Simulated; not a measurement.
# SmPd2, r2SCAN +U: a self-consistent calculation at fixed positions

Program: an electronic-structure code (development build), plane waves with its own PAW datasets. The cell matches entry 1542016 of the Crystallography Open Database, at 0.986 times its volume per atom.

## Input

Lengths are in Å, energies in eV and positions fractional. Keys for the starting density, mixing and convergence are left out.

```yaml
crystal:
  lattice:
    - [-2.04040424, 2.04040424, 4.90990933]
    - [2.04040424, -2.04040424, 4.90990933]
    - [2.04040424, 2.04040424, -4.90990933]
  atoms:
    - { symbol: Sm, position: [0.0, 0.0, 0.0], spin: 5.0 }
    - { symbol: Pd, position: [0.75, 0.25, 0.5], spin: 1.0 }
    - { symbol: Pd, position: [0.25, 0.75, 0.5], spin: 1.0 }
kpoints:
  mp_grid: { grid: [5, 5, 6], shift: [0.0, 0.0, 0.5] }
magnetization:
  spin_polarized: true
scf:
  occupations: { method: fermi_dirac }
hamiltonian:
  pseudopotentials: { kind: paw }
  xc: r2scan
  hubbard:
    projectors: all-electron-ortho-atomic
    sites: [{ species: Sm, l: f, u_eff: 3.37 }]
basis:
  ecutwfc: 500
```

## Result

- Free energy: -22230.2709 eV per cell, -7410.0903 eV per atom (its zero depends on the PAW datasets)
- Energy extrapolated to zero smearing: -22230.2293 eV per cell
- Valence electrons: 52
- k-points at the start of the run: 45
- Spin: collinear
- Total spin moment of the cell: about 5.9 μB

Electrons near each atom are the smooth valence density's integral over a sphere (radii in Å: Sm 1.40, Pd 1.40). The spheres may overlap, only waves up to 11 Å⁻¹ are summed, and the values aren't ionic charges. The spin moments are the program's own, from other spheres that don't overlap.

| Atom | Electrons | Spin moment, μB |
|---|---|---|
| Sm 1 | 13.71 | 5.81 |
| Pd 2 | 17.18 | -0.05 |
| Pd 3 | 17.18 | -0.05 |

Eigenvalues of the Hubbard occupation matrices (spin up; spin down):

- Sm 1 4f: 0.00 0.82 0.99 0.99 1.00 1.00 1.00; 0.00 0.00 0.00 0.00 0.00 0.00 0.00

Long-wave Fourier components of the smooth valence density, as its integral over the cell times exp(-iG·r), in electrons:

| h k l | d, Å | Re | Im |
|---|---|---|---|
| 1 1 -1 | 4.910 | -18.4 | 0.00 |
| 0 1 0 | 3.768 | 10.5 | 0.00 |
| 0 1 -1 | 3.768 | 10.5 | 0.00 |
| 1 0 0 | 3.768 | 10.5 | 0.00 |
| 1 0 -1 | 3.768 | 10.5 | 0.00 |
| 0 0 1 | 2.886 | -14.1 | 0.00 |
| 1 -1 0 | 2.886 | -14.1 | 0.00 |
| 2 1 -2 | 2.553 | 7.47 | 0.00 |
| 1 2 -2 | 2.553 | 7.47 | 0.00 |
| 1 2 -1 | 2.553 | 7.47 | 0.00 |
| 2 1 -1 | 2.553 | 7.47 | 0.00 |
| 2 0 -1 | 2.488 | 26.9 | 0.00 |
| 0 2 -1 | 2.488 | 26.9 | 0.00 |
| 1 1 0 | 2.488 | 26.9 | 0.00 |

This state isn't known to be the ground state. An open f shell has many self-consistent states, and a run often ends in a higher one.
